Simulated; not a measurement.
# Mg2Na2O6B2N, PBE: a self-consistent calculation at fixed positions

Program: an electronic-structure code (development build), plane waves with its own PAW datasets. The cell is a crystal's, with a point defect. It was generated, and needn't be a real material.

## Input

Lengths are in Å, energies in eV and positions fractional. Keys for the starting density, mixing and convergence are left out.

```yaml
crystal:
  lattice:
    - [5.25807, 0.025456, 0.024426]
    - [2.606691, -4.619377, 0.011901]
    - [0.95004, 0.004342, -5.682696]
  atoms:
    - { symbol: Mg, position: [0.984795, 0.025554, 0.997576] }
    - { symbol: Mg, position: [0.025412, 0.977768, 0.492096] }
    - { symbol: Na, position: [0.333507, 0.320696, 0.764717] }
    - { symbol: Na, position: [0.648744, 0.693751, 0.253895] }
    - { symbol: O, position: [0.797397, 0.841761, 0.794185] }
    - { symbol: O, position: [0.366414, 0.819622, 0.723444] }
    - { symbol: O, position: [0.212726, 0.147959, 0.235257] }
    - { symbol: O, position: [0.663688, 0.159217, 0.342865] }
    - { symbol: O, position: [0.814937, 0.36997, 0.711031] }
    - { symbol: O, position: [0.181584, 0.637224, 0.227316] }
    - { symbol: B, position: [0.69176, 0.63815, 0.731678] }
    - { symbol: B, position: [0.362624, 0.325745, 0.20434] }
    - { symbol: "N", position: [0.924321, 0.699199, 0.532704] }
kpoints:
  mp_grid: { grid: [4, 4, 3], shift: [0.0, 0.5, 0.5] }
magnetization:
  spin_polarized: false
scf:
  occupations: { method: fermi_dirac }
  lower_state_search: "off"
hamiltonian:
  pseudopotentials: { kind: paw }
  xc: pbe
basis:
  ecutwfc: 420
```

## Result

- Free energy: -10924.2020 eV per cell, -840.3232 eV per atom (its zero depends on the PAW datasets)
- Energy extrapolated to zero smearing: -10924.1373 eV per cell
- Valence electrons: 85
- k-points at the start of the run: 24
- Spin: not polarised

Electrons near each atom are the smooth valence density's integral over a sphere (radii in Å: Mg 1.40, Na 1.40, O 0.95, B 1.15, N 1.02). The spheres may overlap, only waves up to 11 Å⁻¹ are summed, and the values aren't ionic charges.

| Atom | Electrons |
|---|---|
| Mg 1 | 9.07 |
| Mg 2 | 10.12 |
| Na 3 | 8.29 |
| Na 4 | 8.34 |
| O 5 | 5.77 |
| O 6 | 5.77 |
| O 7 | 5.78 |
| O 8 | 5.64 |
| O 9 | 5.98 |
| O 10 | 5.76 |
| B 11 | 5.35 |
| B 12 | 3.83 |
| N 13 | 4.86 |

Long-wave Fourier components of the smooth valence density, as its integral over the cell times exp(-iG·r), in electrons:

| h k l | d, Å | Re | Im |
|---|---|---|---|
| 0 0 1 | 5.687 | -6.20 | 1.20 |
| 0 1 0 | 4.632 | 11.1 | 4.62 |
| 1 0 0 | 4.546 | 10.5 | 1.65 |
| 1 1 0 | 4.510 | 5.38 | 1.90 |
| 1 0 1 | 3.822 | -3.67 | -3.39 |
| 1 1 1 | 3.801 | -0.33 | -1.96 |
| 0 1 1 | 3.592 | 1.74 | -5.44 |
| 0 1 -1 | 3.591 | -0.97 | -1.21 |
| 1 0 -1 | 3.330 | 0.34 | -3.88 |
| 1 1 -1 | 3.316 | -0.40 | -0.07 |
| 0 0 2 | 2.844 | -20.0 | 1.08 |
| 1 -1 0 | 2.665 | 19.1 | -2.00 |
| 1 2 0 | 2.643 | 18.1 | -3.33 |
| 2 1 0 | 2.595 | 17.5 | 1.57 |

This state isn't known to be the ground state.
